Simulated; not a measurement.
# SMo, LDA with spin-orbit coupling: a self-consistent calculation at fixed positions

Program: an electronic-structure code (development build), plane waves with its own PAW datasets. The cell is a known structure type with other elements put in, at an estimated volume. It was generated, and needn't be a real material.

## Input

Lengths are in Å, energies in eV and positions fractional. Keys for the starting density, mixing and convergence are left out.

```yaml
crystal:
  lattice:
    - [0.0, 2.66295829, 2.66295829]
    - [2.66295829, 0.0, 2.66295829]
    - [2.66295829, 2.66295829, 0.0]
  atoms:
    - { symbol: S, position: [0.5, 0.5, 0.5] }
    - { symbol: Mo, position: [0.0, 0.0, 0.0], spin: 2, spin_axis: [0.70711, 0.70711, 0.0] }
kpoints:
  mp_grid: { grid: [6, 6, 6], shift: [0.0, 0.0, 0.0] }
magnetization:
  noncollinear: true
  spin_orbit: true
scf:
  occupations: { method: fermi_dirac, width: 0.0783 }
hamiltonian:
  pseudopotentials: { kind: paw_fr }
  xc: lda
basis:
  ecutwfc: 420
```

## Result

- Free energy: -5712.4134 eV per cell, -2856.2067 eV per atom (its zero depends on the PAW datasets)
- Energy extrapolated to zero smearing: -5712.3744 eV per cell
- Valence electrons: 20
- k-points at the start of the run: 46
- Spin: spinor wavefunctions
- Total spin moment of the cell: about (0.0, 0.0, 0.0) μB

Electrons near each atom are the smooth valence density's integral over a sphere (radii in Å: S 1.32, Mo 1.40). The spheres may overlap, only waves up to 11 Å⁻¹ are summed, and the values aren't ionic charges. The spin moments are the program's own, under a smooth weight round each atom that overlaps its neighbours', so an atom can show some of a neighbour's spin and they needn't add up to the total.

| Atom | Electrons | Spin moment (x, y, z), μB |
|---|---|---|
| S 1 | 5.37 | 0.00, 0.00, 0.00 |
| Mo 2 | 12.33 | 0.03, 0.03, 0.00 |

Long-wave Fourier components of the smooth valence density, as its integral over the cell times exp(-iG·r), in electrons:

| h k l | d, Å | Re | Im |
|---|---|---|---|
| 0 0 1 | 3.075 | 5.18 | 0.00 |
| 0 1 0 | 3.075 | 5.18 | 0.00 |
| 1 0 0 | 3.075 | 5.18 | 0.00 |
| 1 1 1 | 3.075 | 5.18 | 0.00 |
| 0 1 1 | 2.663 | 8.70 | 0.00 |
| 1 0 1 | 2.663 | 8.70 | 0.00 |
| 1 1 0 | 2.663 | 8.70 | 0.00 |
| 0 1 -1 | 1.883 | 4.49 | 0.00 |
| 1 0 -1 | 1.883 | 4.49 | 0.00 |
| 1 1 2 | 1.883 | 4.49 | 0.00 |
| 1 -1 0 | 1.883 | 4.49 | 0.00 |
| 1 2 1 | 1.883 | 4.49 | 0.00 |
| 2 1 1 | 1.883 | 4.49 | 0.00 |
| 0 1 2 | 1.606 | 2.61 | 0.00 |

This state isn't known to be the ground state.
